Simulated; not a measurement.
# Er7Te2Ni2, PBE +U: a self-consistent calculation at fixed positions

Program: an electronic-structure code (development build), plane waves with its own PAW datasets. The cell is disordered. It was generated, and needn't be a real material.

## Input

Lengths are in Å, energies in eV and positions fractional. Keys for the starting density, mixing and convergence are left out.

```yaml
crystal:
  lattice:
    - [4.362051, 4.240209, 4.89512]
    - [-1.923631, 6.084747, -0.83658]
    - [-1.668824, -0.66952, 7.308988]
  atoms:
    - { symbol: Er, position: [0.290558, 0.66123, 0.678101] }
    - { symbol: Er, position: [0.58363, 0.935162, 0.776288] }
    - { symbol: Er, position: [0.938731, 0.635612, 0.11662] }
    - { symbol: Er, position: [0.226031, 0.382684, 0.333815] }
    - { symbol: Er, position: [0.620661, 0.153306, 0.395206] }
    - { symbol: Er, position: [0.776132, 0.306668, 0.87584] }
    - { symbol: Er, position: [0.082863, 0.095797, 0.07437] }
    - { symbol: Te, position: [0.357165, 0.646181, 0.036808] }
    - { symbol: Te, position: [0.38294, 0.880537, 0.341898] }
    - { symbol: Ni, position: [0.789404, 0.472381, 0.503126] }
    - { symbol: Ni, position: [0.204841, 0.242446, 0.703845] }
kpoints:
  mp_grid: { grid: [3, 3, 3], shift: [0.0, 0.5, 0.5] }
magnetization:
  spin_polarized: false
scf:
  occupations: { method: cold, width: 0.0137 }
hamiltonian:
  pseudopotentials: { kind: paw }
  xc: pbe
  hubbard:
    projectors: all-electron-ortho-atomic
    sites:
      - { species: Er, l: f, u_eff: 2.78 }
      - { species: Ni, l: d, u_eff: 1.62 }
basis:
  ecutwfc: 420
```

## Result

- Free energy: -110230.6958 eV per cell, -10020.9723 eV per atom (its zero depends on the PAW datasets)
- Energy extrapolated to zero smearing: -110230.6957 eV per cell
- Valence electrons: 222
- k-points at the start of the run: 14
- Spin: not polarised

Electrons near each atom are the smooth valence density's integral over a sphere (radii in Å: Er 1.40, Te 1.40, Ni 1.38). The spheres may overlap, only waves up to 11 Å⁻¹ are summed, and the values aren't ionic charges.

| Atom | Electrons |
|---|---|
| Er 1 | 20.13 |
| Er 2 | 20.02 |
| Er 3 | 20.07 |
| Er 4 | 20.11 |
| Er 5 | 20.12 |
| Er 6 | 20.03 |
| Er 7 | 20.16 |
| Te 8 | 14.38 |
| Te 9 | 14.23 |
| Ni 10 | 17.38 |
| Ni 11 | 17.48 |

Eigenvalues of the Hubbard occupation matrices (for one spin):

- Er 1 4f: 0.01 0.97 0.98 0.99 0.99 0.99 0.99
- Er 2 4f: 0.01 0.98 0.99 0.99 0.99 0.99 0.99
- Er 3 4f: 0.00 0.97 0.98 0.99 0.99 0.99 0.99
- Er 4 4f: 0.01 0.98 0.98 0.98 0.99 0.99 0.99
- Er 5 4f: 0.01 0.97 0.98 0.99 0.99 0.99 0.99
- Er 6 4f: 0.00 0.97 0.99 0.99 0.99 0.99 0.99
- Er 7 4f: 0.01 0.97 0.98 0.99 0.99 0.99 0.99
- Ni 10 3d: 0.87 0.89 0.90 0.91 0.93
- Ni 11 3d: 0.86 0.87 0.91 0.92 0.92

Long-wave Fourier components of the smooth valence density, as its integral over the cell times exp(-iG·r), in electrons:

| h k l | d, Å | Re | Im |
|---|---|---|---|
| 1 0 0 | 6.531 | -4.97 | -18.4 |
| 1 0 1 | 6.480 | 22.7 | -15.1 |
| 0 0 1 | 6.461 | -0.40 | 1.49 |
| 0 1 0 | 5.921 | -13.3 | -18.8 |
| 1 1 0 | 5.511 | -9.48 | -14.8 |
| 0 1 -1 | 5.211 | 7.88 | 9.69 |
| 1 1 1 | 4.520 | 31.6 | -2.59 |
| 1 -1 1 | 4.236 | -6.23 | -6.41 |
| 1 1 -1 | 3.928 | 5.00 | -20.7 |
| 0 1 1 | 3.831 | 9.42 | 16.6 |
| 2 0 1 | 3.764 | 43.2 | -18.4 |
| 1 0 -1 | 3.753 | 33.3 | 16.3 |
| 1 -1 0 | 3.753 | -38.7 | 19.0 |
| 1 0 2 | 3.724 | -13.7 | -10.9 |

This state isn't known to be the ground state.
